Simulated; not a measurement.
# O8La4AuLi, PBE: a self-consistent calculation at fixed positions

Program: an electronic-structure code (development build), plane waves with its own PAW datasets. The cell is strained, with displaced atoms. It was generated, and needn't be a real material.

## Input

Lengths are in Å, energies in eV and positions fractional. Keys for the starting density, mixing and convergence are left out.

```yaml
crystal:
  lattice:
    - [-5.684849, 0.001323, -0.006788]
    - [0.001321, -5.641485, 0.048358]
    - [0.006674, 2.768431, 6.122589]
  atoms:
    - { symbol: O, position: [0.74177, 0.757372, 0.998662] }
    - { symbol: O, position: [0.248438, 0.233403, 0.987509] }
    - { symbol: O, position: [0.739291, 0.255708, 0.994656] }
    - { symbol: O, position: [0.241232, 0.75217, 0.996266] }
    - { symbol: La, position: [0.999082, 0.145852, 0.299349] }
    - { symbol: La, position: [0.005418, 0.857404, 0.694505] }
    - { symbol: La, position: [0.506576, 0.360543, 0.711321] }
    - { symbol: La, position: [0.494079, 0.634909, 0.289951] }
    - { symbol: Au, position: [0.493717, 0.957775, 0.990597] }
    - { symbol: O, position: [0.727543, 0.009701, 0.509106] }
    - { symbol: O, position: [0.237185, 0.495289, 0.495682] }
    - { symbol: O, position: [0.236111, 0.009566, 0.498268] }
    - { symbol: O, position: [0.74158, 0.492855, 0.490319] }
    - { symbol: Li, position: [0.02162, 0.505695, 0.997817] }
kpoints:
  mp_grid: { grid: [3, 4, 3], shift: [0.5, 0.0, 0.0] }
magnetization:
  spin_polarized: false
scf:
  occupations: { method: cold, width: 0.2 }
  lower_state_search: "off"
hamiltonian:
  pseudopotentials: { kind: paw }
  xc: pbe
basis:
  ecutwfc: 420
```

## Result

- Free energy: -42910.7457 eV per cell, -3065.0533 eV per atom (its zero depends on the PAW datasets)
- Energy extrapolated to zero smearing: -42910.7457 eV per cell
- Valence electrons: 114
- k-points at the start of the run: 19
- Spin: not polarised

Electrons near each atom are the smooth valence density's integral over a sphere (radii in Å: O 0.95, La 1.40, Au 1.40, Li 1.40). The spheres may overlap, only waves up to 11 Å⁻¹ are summed, and the values aren't ionic charges.

| Atom | Electrons |
|---|---|
| O 1 | 5.78 |
| O 2 | 5.65 |
| O 3 | 5.61 |
| O 4 | 5.77 |
| La 5 | 8.39 |
| La 6 | 8.36 |
| La 7 | 8.37 |
| La 8 | 8.32 |
| Au 9 | 18.61 |
| O 10 | 5.72 |
| O 11 | 5.73 |
| O 12 | 5.74 |
| O 13 | 5.73 |
| Li 14 | 3.37 |

Long-wave Fourier components of the smooth valence density, as the integral over the cell of the density times exp(-iG·r), in electrons:

| h k l | d, Å | Re | Im |
|---|---|---|---|
| 0 0 1 | 6.146 | 9.39 | 1.53 |
| 1 0 0 | 5.685 | -14.3 | -1.18 |
| 0 1 0 | 5.160 | 13.1 | 2.80 |
| 0 1 -1 | 5.094 | 12.8 | 3.20 |
| 1 0 -1 | 4.178 | -13.3 | 0.20 |
| 1 0 1 | 4.168 | -13.4 | -1.75 |
| 1 -1 0 | 3.824 | -1.88 | 2.24 |
| 1 1 0 | 3.818 | -0.33 | -4.09 |
| 1 1 -1 | 3.795 | -2.15 | -3.13 |
| 1 -1 1 | 3.793 | -2.15 | 1.72 |
| 0 1 1 | 3.342 | 10.3 | 5.64 |
| 0 1 -2 | 3.288 | 9.69 | 2.91 |
| 0 0 2 | 3.073 | 36.2 | 2.95 |
| 1 -1 -1 | 2.884 | -25.9 | 2.81 |

This state isn't known to be the ground state.
